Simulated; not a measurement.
# AlGe4Y3, HSE06: a self-consistent calculation at fixed positions

Program: an electronic-structure code (development build), plane waves with its own PAW datasets. The system is an isolated atom, molecule or cluster in a periodic box.

## Input

Lengths are in Å, energies in eV and positions fractional. Keys for the starting density, mixing and convergence are left out.

```yaml
crystal:
  lattice:
    - [17.211496, 0.0, 0.0]
    - [0.0, 16.41356, 0.0]
    - [0.0, 0.0, 15.366359]
  atoms:
    - { symbol: Al, position: [0.577295421, 0.471642445, 0.464539072] }
    - { symbol: Ge, position: [0.465787601, 0.492887202, 0.361710963] }
    - { symbol: "Y", position: [0.535623936, 0.661366548, 0.381148354] }
    - { symbol: Ge, position: [0.677065817, 0.589567588, 0.464373931] }
    - { symbol: "Y", position: [0.603791332, 0.602193632, 0.638289037] }
    - { symbol: Ge, position: [0.535657157, 0.438020357, 0.619738912] }
    - { symbol: "Y", position: [0.392283357, 0.50815911, 0.535932447] }
    - { symbol: Ge, position: [0.322934183, 0.338633452, 0.518470279] }
kpoints:
  mp_grid: { grid: [1, 1, 1], shift: [0, 0, 0] }
magnetization:
  spin_polarized: false
scf:
  occupations: { method: fermi_dirac }
hamiltonian:
  pseudopotentials: { kind: paw }
  xc: hse06
basis:
  ecutwfc: 420
```

## Result

- Free energy: -29263.1962 eV per cell, -3657.8995 eV per atom (its zero depends on the PAW datasets)
- Valence electrons: 92
- k-points at the start of the run: 1
- Spin: not polarised

Electrons near each atom are the smooth valence density's integral over a sphere (radii in Å: Al 1.40, Ge 1.40, Y 1.40). The spheres may overlap, only waves up to 11 Å⁻¹ are summed, and the values aren't ionic charges.

| Atom | Electrons |
|---|---|
| Al 1 | 1.98 |
| Ge 2 | 12.73 |
| Y 3 | 8.66 |
| Ge 4 | 12.72 |
| Y 5 | 8.67 |
| Ge 6 | 12.72 |
| Y 7 | 8.73 |
| Ge 8 | 12.37 |

Long-wave Fourier components of the smooth valence density, as its integral over the cell times exp(-iG·r), in electrons:

| h k l | d, Å | Re | Im |
|---|---|---|---|
| 1 0 0 | 17.212 | -68.8 | 3.74 |
| 0 1 0 | 16.414 | -73.2 | 4.68 |
| 0 0 1 | 15.366 | -73.8 | -0.13 |
| 1 1 0 | 11.878 | 35.2 | -10.4 |
| 1 -1 0 | 11.878 | 77.3 | 0.43 |
| 1 0 1 | 11.463 | 51.1 | -0.07 |
| 1 0 -1 | 11.463 | 54.4 | -2.09 |
| 0 1 1 | 11.218 | 65.2 | -2.24 |
| 0 1 -1 | 11.218 | 50.9 | -1.25 |
| 1 1 1 | 9.398 | -27.6 | 5.90 |
| 1 1 -1 | 9.398 | -20.2 | 6.35 |
| 1 -1 1 | 9.398 | -53.5 | 0.25 |
| 1 -1 -1 | 9.398 | -70.2 | -0.13 |
| 2 0 0 | 8.606 | 22.8 | -6.19 |

This state isn't known to be the ground state.
